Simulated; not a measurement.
# Tl4SiP, a composed functional: a self-consistent calculation at fixed positions

Program: an electronic-structure code (development build), plane waves with its own PAW datasets. The cell is a known structure type with other elements put in, at an estimated volume. It was generated, and needn't be a real material.

## Input

Lengths are in Å, energies in eV and positions fractional. Keys for the starting density, mixing and convergence are left out.

```yaml
crystal:
  lattice:
    - [0.0, 5.915328, 0.0]
    - [6.309683, 0.0, 0.0]
    - [3.154841, 2.957664, -5.092815]
  atoms:
    - { symbol: Tl, position: [0.405, 0.315, 0.77] }
    - { symbol: Tl, position: [0.825, 0.915, 0.77] }
    - { symbol: Tl, position: [0.595, 0.085, 0.23] }
    - { symbol: Tl, position: [0.175, 0.685, 0.23] }
    - { symbol: Si, position: [0.5, 0.0, 0.0] }
    - { symbol: P, position: [0.0, 0.0, 0.0] }
kpoints:
  mp_grid: { grid: [4, 4, 4], shift: [0.0, 0.0, 0.0] }
magnetization:
  spin_polarized: false
scf:
  occupations: { method: gaussian, width: 0.0759 }
  lower_state_search: "off"
hamiltonian:
  pseudopotentials: { kind: paw }
  xc:
    exchange: { pbe: { weight: 1.0, kappa: 0.512, mu: 0.2233 } }
    correlation: lyp
basis:
  ecutwfc: 420
```

## Result

- Free energy: -47052.9820 eV per cell, -7842.1637 eV per atom (its zero depends on the PAW datasets)
- Energy extrapolated to zero smearing: -47052.9735 eV per cell
- Valence electrons: 61
- k-points at the start of the run: 18
- Spin: not polarised

Electrons near each atom are the smooth valence density's integral over a sphere (radii in Å: Tl 1.40, Si 1.40, P 1.39). The spheres may overlap, only waves up to 11 Å⁻¹ are summed, and the values aren't ionic charges.

| Atom | Electrons |
|---|---|
| Tl 1 | 11.62 |
| Tl 2 | 11.62 |
| Tl 3 | 11.62 |
| Tl 4 | 11.62 |
| Si 5 | 5.21 |
| P 6 | 4.86 |

Long-wave Fourier components of the smooth valence density, as its integral over the cell times exp(-iG·r), in electrons:

| h k l | d, Å | Re | Im |
|---|---|---|---|
| 0 1 0 | 5.364 | 15.9 | 0.00 |
| 0 1 1 | 5.364 | 15.9 | 0.00 |
| 1 0 0 | 5.115 | -6.65 | 0.00 |
| 1 0 1 | 5.115 | -6.65 | 0.00 |
| 0 0 1 | 5.093 | 11.0 | 0.00 |
| 1 1 1 | 4.316 | -1.97 | 0.00 |
| 1 -1 0 | 4.316 | -1.97 | 0.00 |
| 1 1 0 | 3.292 | 0.41 | 27.6 |
| 1 1 2 | 3.292 | 0.41 | -27.6 |
| 1 -1 1 | 3.292 | 0.41 | 27.6 |
| 1 -1 -1 | 3.292 | 0.41 | -27.6 |
| 0 2 1 | 3.155 | -20.1 | 0.00 |
| 0 1 2 | 2.990 | -1.67 | 0.00 |
| 0 1 -1 | 2.990 | -1.67 | 0.00 |

This state isn't known to be the ground state.
